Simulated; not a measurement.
# Sr3Mg3Ca3NP, a composed functional: a self-consistent calculation at fixed positions

Program: an electronic-structure code (development build), plane waves with its own PAW datasets. The cell is a stack of two films. It was generated, and needn't be a real material.

## Input

Lengths are in Å, energies in eV and positions fractional. Keys for the starting density, mixing and convergence are left out.

```yaml
crystal:
  lattice:
    - [4.347509, 0.018677, 0.129286]
    - [-0.018677, -4.221117, -0.052599]
    - [0.48512, 0.197366, 16.619169]
  atoms:
    - { symbol: Sr, position: [0.554804, 0.275447, 0.152075] }
    - { symbol: Sr, position: [0.578773, 0.281807, 0.35103] }
    - { symbol: Sr, position: [0.566576, 0.261644, 0.541211] }
    - { symbol: Mg, position: [0.042166, 0.756516, 0.049399] }
    - { symbol: Mg, position: [0.059238, 0.754334, 0.254887] }
    - { symbol: Mg, position: [0.040002, 0.775277, 0.445386] }
    - { symbol: Ca, position: [0.740362, 0.982689, 0.708961] }
    - { symbol: Ca, position: [0.300969, 0.958744, 0.890696] }
    - { symbol: Ca, position: [0.289963, 0.479496, 0.718812] }
    - { symbol: "N", position: [0.276447, 0.975009, 0.704783] }
    - { symbol: P, position: [0.790302, 0.493187, 0.877401] }
kpoints:
  mp_grid: { grid: [4, 4, 1], shift: [0.5, 0.0, 0.5] }
magnetization:
  spin_polarized: false
scf:
  occupations: { method: methfessel_paxton, width: 0.0137 }
  lower_state_search: "off"
hamiltonian:
  pseudopotentials: { kind: paw }
  xc:
    exchange: { pbe: { weight: 1.0, kappa: 0.505, mu: 0.1087 } }
    correlation: lyp
basis:
  ecutwfc: 420
```

## Result

- Free energy: -22610.0604 eV per cell, -2055.4600 eV per atom (its zero depends on the PAW datasets)
- Energy extrapolated to zero smearing: -22610.0601 eV per cell
- Valence electrons: 100
- k-points at the start of the run: 8
- Spin: not polarised

Electrons near each atom are the smooth valence density's integral over a sphere (radii in Å: Sr 1.40, Mg 1.40, Ca 1.40, N 1.02, P 1.39). The spheres may overlap, only waves up to 11 Å⁻¹ are summed, and the values aren't ionic charges.

| Atom | Electrons |
|---|---|
| Sr 1 | 8.06 |
| Sr 2 | 8.12 |
| Sr 3 | 8.09 |
| Mg 4 | 8.84 |
| Mg 5 | 8.93 |
| Mg 6 | 8.95 |
| Ca 7 | 8.94 |
| Ca 8 | 8.44 |
| Ca 9 | 8.95 |
| N 10 | 4.90 |
| P 11 | 4.27 |

Long-wave Fourier components of the smooth valence density, as its integral over the cell times exp(-iG·r), in electrons:

| h k l | d, Å | Re | Im |
|---|---|---|---|
| 0 0 1 | 16.594 | -4.45 | 3.98 |
| 0 0 2 | 8.297 | -10.9 | -0.27 |
| 0 0 3 | 5.531 | 3.24 | -10.7 |
| 1 0 0 | 4.342 | 1.35 | -7.10 |
| 1 0 1 | 4.262 | 10.3 | -13.8 |
| 0 1 0 | 4.220 | 7.18 | 7.69 |
| 0 0 4 | 4.148 | 6.19 | 12.4 |
| 1 0 -1 | 4.141 | -0.71 | 3.14 |
| 0 1 -1 | 4.114 | -2.16 | -0.19 |
| 0 1 1 | 4.067 | 4.39 | 14.1 |
| 1 0 2 | 3.943 | 8.19 | 6.58 |
| 0 1 -2 | 3.798 | 4.07 | 1.87 |
| 1 0 -2 | 3.757 | 2.88 | -0.71 |
| 0 1 2 | 3.726 | -5.49 | 4.12 |

This state isn't known to be the ground state.
